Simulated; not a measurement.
# MgBr2, PBE: a self-consistent calculation at fixed positions

Program: an electronic-structure code (development build), plane waves with its own PAW datasets. The cell is a known structure type with other elements put in, then strained and with its atoms displaced. It was generated, and needn't be a real material.

## Input

Lengths are in Å, energies in eV and positions fractional. Keys for the starting density, mixing and convergence are left out.

```yaml
crystal:
  lattice:
    - [4.009479, -0.026562, -0.003715]
    - [-2.027743, 3.478595, 0.002431]
    - [0.009419, -2.309151, 6.309798]
  atoms:
    - { symbol: Mg, position: [0.968048, 0.975749, 0.988594] }
    - { symbol: Br, position: [0.246308, 0.511214, 0.742537] }
    - { symbol: Br, position: [0.758133, 0.507596, 0.232218] }
kpoints:
  mp_grid: { grid: [5, 6, 3], shift: [0.0, 0.5, 0.5] }
magnetization:
  spin_polarized: false
scf:
  occupations: { method: fermi_dirac }
  lower_state_search: "off"
hamiltonian:
  pseudopotentials: { kind: paw }
  xc: pbe
basis:
  ecutwfc: 420
```

## Result

- Free energy: -7494.5762 eV per cell, -2498.1921 eV per atom (its zero depends on the PAW datasets)
- Energy extrapolated to zero smearing: -7494.5762 eV per cell
- Valence electrons: 24
- k-points at the start of the run: 45
- Spin: not polarised

Electrons near each atom are the smooth valence density's integral over a sphere (radii in Å: Mg 1.40, Br 1.40). The spheres may overlap, only waves up to 11 Å⁻¹ are summed, and the values aren't ionic charges.

| Atom | Electrons |
|---|---|
| Mg 1 | 8.74 |
| Br 2 | 6.09 |
| Br 3 | 6.09 |

Long-wave Fourier components of the smooth valence density, as its integral over the cell times exp(-iG·r), in electrons:

| h k l | d, Å | Re | Im |
|---|---|---|---|
| 0 0 1 | 6.310 | 9.18 | 0.67 |
| 1 -1 0 | 3.434 | 7.01 | 0.34 |
| 0 1 -1 | 3.408 | 7.16 | 0.63 |
| 1 0 0 | 3.394 | 7.44 | 1.47 |
| 1 -1 1 | 3.273 | 0.58 | 0.04 |
| 0 1 0 | 3.254 | 0.56 | 1.52 |
| 1 0 -1 | 3.243 | 0.65 | 1.57 |
| 0 0 2 | 3.155 | 0.97 | 0.04 |
| 1 -1 -1 | 2.812 | 11.8 | -0.33 |
| 0 1 -2 | 2.795 | 11.7 | -1.00 |
| 1 0 1 | 2.786 | 11.5 | 2.16 |
| 1 -1 2 | 2.564 | 6.26 | 1.21 |
| 0 1 1 | 2.557 | 6.11 | 1.47 |
| 1 0 -2 | 2.552 | 6.03 | 0.49 |

This state isn't known to be the ground state.
